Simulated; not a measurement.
# OC2H4, HSE06: a self-consistent calculation at fixed positions

Program: an electronic-structure code (development build), plane waves with its own PAW datasets. The system is an isolated atom, molecule or cluster in a periodic box.

## Input

Lengths are in Å, energies in eV and positions fractional. Keys for the starting density, mixing and convergence are left out.

```yaml
crystal:
  lattice:
    - [12.122614, 0.0, 0.0]
    - [0.0, 11.455393, 0.0]
    - [0.0, 0.0, 12.22247]
  atoms:
    - { symbol: O, position: [0.576396184, 0.433179489, 0.39336626] }
    - { symbol: C, position: [0.554699907, 0.495113816, 0.469833001] }
    - { symbol: C, position: [0.46220111, 0.475890748, 0.549054333] }
    - { symbol: H, position: [0.603393516, 0.580293106, 0.480354448] }
    - { symbol: H, position: [0.396606484, 0.431284419, 0.500498659] }
    - { symbol: H, position: [0.426143965, 0.556591393, 0.577624867] }
    - { symbol: H, position: [0.485339931, 0.419706894, 0.60663374] }
kpoints:
  mp_grid: { grid: [1, 1, 1], shift: [0, 0, 0] }
magnetization:
  spin_polarized: false
scf:
  occupations: { method: fermi_dirac, width: 0.0187 }
hamiltonian:
  pseudopotentials: { kind: paw }
  xc: hse06
basis:
  ecutwfc: 420
```

## Result

- Free energy: -1132.1266 eV per cell, -161.7324 eV per atom (its zero depends on the PAW datasets)
- Valence electrons: 18
- k-points at the start of the run: 1
- Spin: not polarised

Electrons near each atom are the smooth valence density's integral over a sphere (radii in Å: O 0.95, C 1.06, H 0.66). The spheres may overlap, only waves up to 11 Å⁻¹ are summed, and the values aren't ionic charges.

| Atom | Electrons |
|---|---|
| O 1 | 5.97 |
| C 2 | 5.11 |
| C 3 | 4.78 |
| H 4 | 0.83 |
| H 5 | 0.84 |
| H 6 | 0.88 |
| H 7 | 1.00 |

Long-wave Fourier components of the smooth valence density, as its integral over the cell times exp(-iG·r), in electrons:

| h k l | d, Å | Re | Im |
|---|---|---|---|
| 0 0 1 | 12.223 | -15.6 | -2.46 |
| 1 0 0 | 12.123 | -16.0 | 2.67 |
| 0 1 0 | 11.455 | -16.5 | -3.28 |
| 1 0 1 | 8.607 | 16.4 | -0.09 |
| 1 0 -1 | 8.607 | 11.3 | -4.07 |
| 0 1 1 | 8.358 | 13.1 | 4.73 |
| 0 1 -1 | 8.358 | 15.5 | 0.43 |
| 1 1 0 | 8.326 | 15.3 | 0.56 |
| 1 -1 0 | 8.326 | 14.0 | -5.32 |
| 1 1 1 | 6.881 | -14.4 | -2.89 |
| 1 1 -1 | 6.881 | -11.8 | 1.95 |
| 1 -1 1 | 6.881 | -15.7 | 3.12 |
| 1 -1 -1 | 6.881 | -9.00 | 5.23 |
| 0 0 2 | 6.111 | 9.65 | 3.43 |

This state isn't known to be the ground state.
